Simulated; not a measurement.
# Pt6Lu2, a composed functional: a self-consistent calculation at fixed positions

Program: an electronic-structure code (development build), plane waves with its own PAW datasets. The cell is a slab in vacuum. It was generated, and needn't be a real material.

## Input

Lengths are in Å, energies in eV and positions fractional. Keys for the starting density, mixing and convergence are left out.

```yaml
crystal:
  lattice:
    - [4.236481, 0.0, 0.0]
    - [-0.003521, 3.992336, 0.0]
    - [0.0, 0.0, 16.726832]
  atoms:
    - { symbol: Pt, position: [0.58985, 0.009862, 0.055879] }
    - { symbol: Pt, position: [0.552161, 0.023247, 0.303502] }
    - { symbol: Pt, position: [0.565018, 0.492127, 0.185042] }
    - { symbol: Pt, position: [0.525181, 0.437233, 0.4335] }
    - { symbol: Pt, position: [0.041802, 0.521253, 0.061628] }
    - { symbol: Pt, position: [0.035613, 0.435454, 0.317294] }
    - { symbol: Lu, position: [0.033994, 0.002862, 0.192985] }
    - { symbol: Lu, position: [0.099613, 0.933325, 0.425488] }
kpoints:
  mp_grid: { grid: [4, 5, 1], shift: [0.0, 0.0, 0.0] }
magnetization:
  spin_polarized: false
scf:
  occupations: { method: fermi_dirac, width: 0.0237 }
  lower_state_search: "off"
hamiltonian:
  pseudopotentials: { kind: paw }
  xc: { exchange: { slater: 0.65, pbe: 0.35 }, correlation: pbesol }
basis:
  ecutwfc: 420
```

## Result

- Free energy: -102865.9531 eV per cell, -12858.2441 eV per atom (its zero depends on the PAW datasets)
- Energy extrapolated to zero smearing: -102865.9470 eV per cell
- Valence electrons: 158
- k-points at the start of the run: 11
- Spin: not polarised

Electrons near each atom are the smooth valence density's integral over a sphere (radii in Å: Pt 1.40, Lu 1.40). The spheres may overlap, only waves up to 11 Å⁻¹ are summed, and the values aren't ionic charges.

| Atom | Electrons |
|---|---|
| Pt 1 | 16.70 |
| Pt 2 | 17.08 |
| Pt 3 | 16.92 |
| Pt 4 | 16.96 |
| Pt 5 | 16.74 |
| Pt 6 | 17.10 |
| Lu 7 | 23.10 |
| Lu 8 | 23.08 |

Long-wave Fourier components of the smooth valence density, as its integral over the cell times exp(-iG·r), in electrons:

| h k l | d, Å | Re | Im |
|---|---|---|---|
| 0 0 1 | 16.727 | -2.54 | -103 |
| 0 0 2 | 8.363 | -3.54 | 4.19 |
| 0 0 3 | 5.576 | -0.70 | -35.4 |
| 1 0 0 | 4.237 | 11.8 | -3.28 |
| 0 0 4 | 4.182 | -1.70 | 12.3 |
| 1 0 1 | 4.107 | -0.83 | 2.85 |
| 1 0 -1 | 4.107 | 0.95 | 22.2 |
| 0 1 0 | 3.992 | 13.0 | -4.46 |
| 0 1 1 | 3.883 | -7.71 | -9.39 |
| 0 1 -1 | 3.883 | 3.39 | 11.1 |
| 1 0 2 | 3.779 | 6.69 | -4.75 |
| 1 0 -2 | 3.779 | -14.2 | -3.76 |
| 0 1 2 | 3.603 | -2.52 | 8.98 |
| 0 1 -2 | 3.603 | -6.96 | 5.53 |

This state isn't known to be the ground state.
